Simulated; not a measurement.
# W2Se4, r2SCAN: a self-consistent calculation at fixed positions

Program: an electronic-structure code (development build), plane waves with its own PAW datasets. The cell is strained, with displaced atoms. It was generated, and needn't be a real material.

## Input

Lengths are in Å, energies in eV and positions fractional. Keys for the starting density, mixing and convergence are left out.

```yaml
crystal:
  lattice:
    - [1.669482, 2.895056, -0.006201]
    - [-1.668877, 2.894707, 0.000836]
    - [-0.027739, -0.01221, 13.181069]
  atoms:
    - { symbol: W, position: [0.304601, 0.353009, 0.260076] }
    - { symbol: W, position: [0.693952, 0.670839, 0.748835] }
    - { symbol: Se, position: [0.292509, 0.390283, 0.615104] }
    - { symbol: Se, position: [0.698808, 0.664193, 0.111057] }
    - { symbol: Se, position: [0.355478, 0.318246, 0.878074] }
    - { symbol: Se, position: [0.689662, 0.63526, 0.374785] }
kpoints:
  mp_grid: { grid: [6, 6, 2], shift: [0.0, 0.0, 0.5] }
magnetization:
  spin_polarized: false
scf:
  occupations: { method: fermi_dirac }
  lower_state_search: "off"
hamiltonian:
  pseudopotentials: { kind: paw }
  xc: r2scan
basis:
  ecutwfc: 500
```

## Result

- Free energy: -42709.4963 eV per cell, -7118.2494 eV per atom (its zero depends on the PAW datasets)
- Energy extrapolated to zero smearing: -42709.4942 eV per cell
- Valence electrons: 92
- k-points at the start of the run: 36
- Spin: not polarised

Electrons near each atom are the smooth valence density's integral over a sphere (radii in Å: W 1.40, Se 1.40). The spheres may overlap, only waves up to 11 Å⁻¹ are summed, and the values aren't ionic charges.

| Atom | Electrons |
|---|---|
| W 1 | 12.45 |
| W 2 | 12.41 |
| Se 3 | 15.13 |
| Se 4 | 14.96 |
| Se 5 | 15.19 |
| Se 6 | 15.42 |

Long-wave Fourier components of the smooth valence density, as its integral over the cell times exp(-iG·r), in electrons:

| h k l | d, Å | Re | Im |
|---|---|---|---|
| 0 0 1 | 13.181 | -0.46 | 0.10 |
| 0 0 2 | 6.590 | -19.0 | 1.65 |
| 0 0 3 | 4.394 | 3.54 | -0.16 |
| 0 0 4 | 3.295 | -29.1 | -7.75 |
| 1 1 0 | 2.895 | -29.5 | 2.20 |
| 1 0 0 | 2.892 | -21.4 | 1.29 |
| 0 1 0 | 2.892 | -32.6 | 1.24 |
| 1 1 -1 | 2.829 | 11.8 | -1.06 |
| 1 0 -1 | 2.828 | -15.1 | 4.20 |
| 1 1 1 | 2.826 | -15.5 | 0.53 |
| 0 1 1 | 2.826 | 14.9 | 0.58 |
| 0 1 -1 | 2.823 | -6.95 | -1.10 |
| 1 0 1 | 2.822 | 10.7 | 1.22 |
| 1 0 -2 | 2.653 | 3.83 | 4.49 |

This state isn't known to be the ground state.
